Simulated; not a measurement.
# O6W2, PBE: a self-consistent calculation at fixed positions

Program: an electronic-structure code (development build), plane waves with its own PAW datasets. The cell is strained, with displaced atoms. It was generated, and needn't be a real material.

## Input

Lengths are in Å, energies in eV and positions fractional. Keys for the starting density, mixing and convergence are left out.

```yaml
crystal:
  lattice:
    - [5.67057597, -0.00627724, -0.00309314]
    - [-0.00627724, 5.67528237, 0.00470184]
    - [-0.00208417, 0.00316811, 3.82302377]
  atoms:
    - { symbol: O, position: [0.24980096, 0.24776769, 0.46956118] }
    - { symbol: O, position: [0.73663901, 0.74301012, 0.52121505] }
    - { symbol: W, position: [0.24576395, 0.25767829, 0.9383218] }
    - { symbol: W, position: [0.76254664, 0.75017932, 0.09238378] }
    - { symbol: O, position: [0.00456423, 0.99910884, 0.98747025] }
    - { symbol: O, position: [0.51809102, 0.99644236, 0.00901028] }
    - { symbol: O, position: [0.50009104, 0.50707923, 0.9971201] }
    - { symbol: O, position: [0.99360669, 0.4981183, 0.99604021] }
kpoints:
  mp_grid: { grid: [3, 3, 5], shift: [0.5, 0.0, 0.0] }
magnetization:
  spin_polarized: false
scf:
  occupations: { method: fermi_dirac, width: 0.1036 }
  lower_state_search: "off"
hamiltonian:
  pseudopotentials: { kind: paw }
  xc: pbe
basis:
  ecutwfc: 420
```

## Result

- Free energy: -24174.8247 eV per cell, -3021.8531 eV per atom (its zero depends on the PAW datasets)
- Energy extrapolated to zero smearing: -24174.8221 eV per cell
- Valence electrons: 64
- k-points at the start of the run: 23
- Spin: not polarised

Electrons near each atom are the smooth valence density's integral over a sphere (radii in Å: O 0.95, W 1.40). The spheres may overlap, only waves up to 11 Å⁻¹ are summed, and the values aren't ionic charges.

| Atom | Electrons |
|---|---|
| O 1 | 5.79 |
| O 2 | 5.93 |
| W 3 | 12.83 |
| W 4 | 13.41 |
| O 5 | 5.66 |
| O 6 | 5.61 |
| O 7 | 5.63 |
| O 8 | 5.69 |

Long-wave Fourier components of the smooth valence density, as its integral over the cell times exp(-iG·r), in electrons:

| h k l | d, Å | Re | Im |
|---|---|---|---|
| 0 1 0 | 5.675 | -0.65 | 0.33 |
| 1 0 0 | 5.671 | 0.67 | 0.65 |
| 1 -1 0 | 4.016 | 28.3 | 0.75 |
| 1 1 0 | 4.007 | -28.2 | 0.05 |
| 0 0 1 | 3.823 | 25.7 | -1.48 |
| 0 1 1 | 3.173 | 5.31 | -0.66 |
| 1 0 -1 | 3.171 | -4.46 | -0.47 |
| 1 0 1 | 3.168 | 6.61 | 0.27 |
| 0 1 -1 | 3.168 | -5.71 | -0.10 |
| 0 2 0 | 2.838 | -4.62 | 0.15 |
| 2 0 0 | 2.835 | -4.64 | -0.93 |
| 1 -1 -1 | 2.772 | 3.44 | 1.26 |
| 1 1 1 | 2.767 | -2.67 | 2.97 |
| 1 -1 1 | 2.766 | 2.55 | -0.40 |

This state isn't known to be the ground state.
